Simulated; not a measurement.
# Fe2K2S4, r2SCAN +U: a self-consistent calculation at fixed positions

Program: an electronic-structure code (development build), plane waves with its own PAW datasets. The cell is a known structure type with other elements put in, at an estimated volume. It was generated, and needn't be a real material.

## Input

Lengths are in Å, energies in eV and positions fractional. Keys for the starting density, mixing and convergence are left out.

```yaml
crystal:
  lattice:
    - [1.89666731, 3.28512572, 0.0]
    - [5.69000193, -3.28512572, 0.0]
    - [-1.89666731, 1.09504191, 6.73280097]
  atoms:
    - { symbol: Fe, position: [0.0, 0.5, 0.5], spin: 4.0 }
    - { symbol: Fe, position: [0.5, 0.0, 0.5], spin: 4.0 }
    - { symbol: K, position: [0.0, 0.0, 0.0] }
    - { symbol: K, position: [0.5, 0.5, 0.0] }
    - { symbol: S, position: [0.0, 0.23536, 0.70608] }
    - { symbol: S, position: [0.5, 0.73536, 0.70608] }
    - { symbol: S, position: [0.0, 0.76464, 0.29392] }
    - { symbol: S, position: [0.5, 0.26464, 0.29392] }
kpoints:
  mp_grid: { grid: [5, 3, 3], shift: [0.5, 0.0, 0.0] }
magnetization:
  spin_polarized: true
scf:
  occupations: { method: fermi_dirac }
hamiltonian:
  pseudopotentials: { kind: paw }
  xc: r2scan
  hubbard:
    projectors: all-electron-ortho-atomic
    sites: [{ species: Fe, l: d, u_eff: 6.93 }]
basis:
  ecutwfc: 500
```

## Result

- Free energy: -15681.7945 eV per cell, -1960.2243 eV per atom (its zero depends on the PAW datasets)
- Energy extrapolated to zero smearing: -15681.7043 eV per cell
- Valence electrons: 74
- k-points at the start of the run: 15
- Spin: collinear
- Total spin moment of the cell: about 6.0 μB

Electrons near each atom are the smooth valence density's integral over a sphere (radii in Å: Fe 1.40, K 1.40, S 1.32). The spheres may overlap, only waves up to 11 Å⁻¹ are summed, and the values aren't ionic charges. The spin moments are the program's own, from other spheres that don't overlap.

| Atom | Electrons | Spin moment, μB |
|---|---|---|
| Fe 1 | 14.94 | 3.66 |
| Fe 2 | 14.94 | 3.66 |
| K 3 | 7.93 | -0.01 |
| K 4 | 7.93 | -0.01 |
| S 5 | 5.31 | -0.31 |
| S 6 | 5.31 | -0.31 |
| S 7 | 5.31 | -0.31 |
| S 8 | 5.31 | -0.31 |

Long-wave Fourier components of the smooth valence density, as the integral over the cell of the density times exp(-iG·r), in electrons:

| h k l | d, Å | Re | Im |
|---|---|---|---|
| 0 0 1 | 6.733 | -19.4 | 0.00 |
| 0 0 2 | 3.366 | 24.1 | 0.00 |
| 1 1 0 | 3.243 | -11.5 | 0.00 |
| 1 -1 0 | 3.243 | -11.5 | 0.00 |
| 0 2 -1 | 3.243 | -11.6 | 0.00 |
| 1 1 -1 | 3.124 | 22.3 | 0.00 |
| 1 -1 1 | 3.124 | 22.3 | 0.00 |
| 0 2 0 | 3.124 | 22.3 | 0.00 |
| 1 1 1 | 2.754 | 39.0 | 0.00 |
| 1 -1 -1 | 2.754 | 39.0 | 0.00 |
| 0 2 -2 | 2.754 | 39.3 | 0.00 |
| 1 1 -2 | 2.549 | -8.58 | 0.00 |
| 1 -1 2 | 2.549 | -8.58 | 0.00 |
| 0 2 1 | 2.549 | -8.54 | 0.00 |

This state isn't known to be the ground state.
